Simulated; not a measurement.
# H2O4Al2, PBE0: a self-consistent calculation at fixed positions

Program: an electronic-structure code (development build), plane waves with its own PAW datasets. The cell is a known structure type with other elements put in, at an estimated volume. It was generated, and needn't be a real material.

## Input

Lengths are in Å, energies in eV and positions fractional. Keys for the starting density, mixing and convergence are left out.

```yaml
crystal:
  lattice:
    - [4.755159, 0.0, 0.0]
    - [0.0, 4.122343, 0.0]
    - [0.0, 0.0, 2.956154]
  atoms:
    - { symbol: H, position: [0.52, 0.213, 0.0] }
    - { symbol: H, position: [0.02, 0.787, 0.5] }
    - { symbol: O, position: [0.636, 0.018, 0.0] }
    - { symbol: O, position: [0.136, 0.982, 0.5] }
    - { symbol: O, position: [0.362, 0.478, 0.0] }
    - { symbol: O, position: [0.862, 0.522, 0.5] }
    - { symbol: Al, position: [0.0, 0.26438, 0.0] }
    - { symbol: Al, position: [0.5, 0.73562, 0.5] }
kpoints:
  mp_grid: { grid: [3, 3, 4], shift: [0, 0, 0] }
magnetization:
  spin_polarized: false
scf:
  occupations: { method: fermi_dirac }
hamiltonian:
  pseudopotentials: { kind: paw }
  xc: pbe0
basis:
  ecutwfc: 420
```

## Result

The hybrid ran on the mesh above. Its free energy and density were then corrected to a 4×5×6 mesh, by adding the change that a PBE run showed between the two meshes.

- Free energy: -3385.1060 eV per cell, -423.1382 eV per atom (its zero depends on the PAW datasets)
- Valence electrons: 32
- k-points at the start of the run: 12
- Spin: not polarised

Electrons near each atom are the smooth valence density's integral over a sphere (radii in Å: H 0.66, O 0.95, Al 1.40). The spheres may overlap, only waves up to 11 Å⁻¹ are summed, and the values aren't ionic charges.

| Atom | Electrons |
|---|---|
| H 1 | 1.16 |
| H 2 | 1.16 |
| O 3 | 6.02 |
| O 4 | 6.02 |
| O 5 | 5.91 |
| O 6 | 5.91 |
| Al 7 | 3.26 |
| Al 8 | 3.26 |

Long-wave Fourier components of the smooth valence density, as its integral over the cell times exp(-iG·r), in electrons:

| h k l | d, Å | Re | Im |
|---|---|---|---|
| 0 1 0 | 4.122 | 0.03 | 0.00 |
| 1 1 0 | 3.115 | -0.04 | 1.54 |
| 1 -1 0 | 3.115 | 0.04 | -1.54 |
| 1 0 1 | 2.511 | -11.0 | -0.01 |
| 1 0 -1 | 2.511 | -11.0 | -0.01 |
| 0 1 1 | 2.402 | 0.00 | -2.87 |
| 0 1 -1 | 2.402 | 0.00 | -2.87 |
| 2 0 0 | 2.378 | -1.35 | -0.23 |
| 1 1 1 | 2.144 | -0.27 | 10.2 |
| 1 1 -1 | 2.144 | -0.27 | 10.2 |
| 1 -1 1 | 2.144 | -0.27 | 10.2 |
| 1 -1 -1 | 2.144 | -0.27 | 10.2 |
| 0 2 0 | 2.061 | 12.0 | 0.00 |
| 2 1 0 | 2.060 | 0.31 | -12.7 |

This state isn't known to be the ground state.
